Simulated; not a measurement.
# KCs4As3, LDA: a self-consistent calculation at fixed positions

Program: an electronic-structure code (development build), plane waves with its own PAW datasets. The cell is a known structure type with other elements put in, then strained and with its atoms displaced. It was generated, and needn't be a real material.

## Input

Lengths are in Å, energies in eV and positions fractional. Keys for the starting density, mixing and convergence are left out.

```yaml
crystal:
  lattice:
    - [2.620547, 4.502302, 0.043419]
    - [-2.605143, 4.493408, 0.016066]
    - [0.063805, -2.912013, 13.085353]
  atoms:
    - { symbol: K, position: [0.473288, 0.511823, 0.504004] }
    - { symbol: Cs, position: [0.083958, 0.117131, 0.290151] }
    - { symbol: Cs, position: [0.920672, 0.876884, 0.705973] }
    - { symbol: Cs, position: [0.296583, 0.306061, 0.896851] }
    - { symbol: Cs, position: [0.705236, 0.698783, 0.104636] }
    - { symbol: As, position: [0.213599, 0.209238, 0.66716] }
    - { symbol: As, position: [0.778095, 0.802352, 0.338437] }
    - { symbol: As, position: [0.003634, 0.975445, 0.994847] }
kpoints:
  mp_grid: { grid: [4, 4, 2], shift: [0.5, 0.5, 0.5] }
magnetization:
  spin_polarized: false
scf:
  occupations: { method: fermi_dirac }
  lower_state_search: "off"
hamiltonian:
  pseudopotentials: { kind: paw }
  xc: lda
basis:
  ecutwfc: 420
```

## Result

- Free energy: -37835.6664 eV per cell, -4729.4583 eV per atom (its zero depends on the PAW datasets)
- Energy extrapolated to zero smearing: -37835.4800 eV per cell
- Valence electrons: 90
- k-points at the start of the run: 16
- Spin: not polarised

Electrons near each atom are the smooth valence density's integral over a sphere (radii in Å: K 1.40, Cs 1.40, As 1.40). The spheres may overlap, only waves up to 11 Å⁻¹ are summed, and the values aren't ionic charges.

| Atom | Electrons |
|---|---|
| K 1 | 7.81 |
| Cs 2 | 6.73 |
| Cs 3 | 6.74 |
| Cs 4 | 6.73 |
| Cs 5 | 6.72 |
| As 6 | 13.95 |
| As 7 | 13.93 |
| As 8 | 13.92 |

Long-wave Fourier components of the smooth valence density, as its integral over the cell times exp(-iG·r), in electrons:

| h k l | d, Å | Re | Im |
|---|---|---|---|
| 0 0 1 | 13.104 | -0.03 | 0.84 |
| 0 0 2 | 6.552 | 0.05 | 0.66 |
| 1 0 0 | 4.503 | 17.3 | -1.36 |
| 0 1 0 | 4.481 | 17.2 | 2.35 |
| 1 1 -1 | 4.462 | 12.8 | 0.44 |
| 0 1 -1 | 4.400 | -8.99 | 1.77 |
| 1 1 0 | 4.397 | -8.33 | 2.64 |
| 1 0 -1 | 4.394 | -10.4 | -0.51 |
| 0 0 3 | 4.368 | 33.9 | 0.72 |
| 1 0 1 | 4.135 | 32.8 | 1.14 |
| 0 1 1 | 4.097 | 29.1 | 0.44 |
| 1 1 -2 | 4.069 | 34.6 | 2.32 |
| 1 1 1 | 3.926 | 7.44 | 1.00 |
| 0 1 -2 | 3.917 | 4.24 | 1.28 |

This state isn't known to be the ground state.
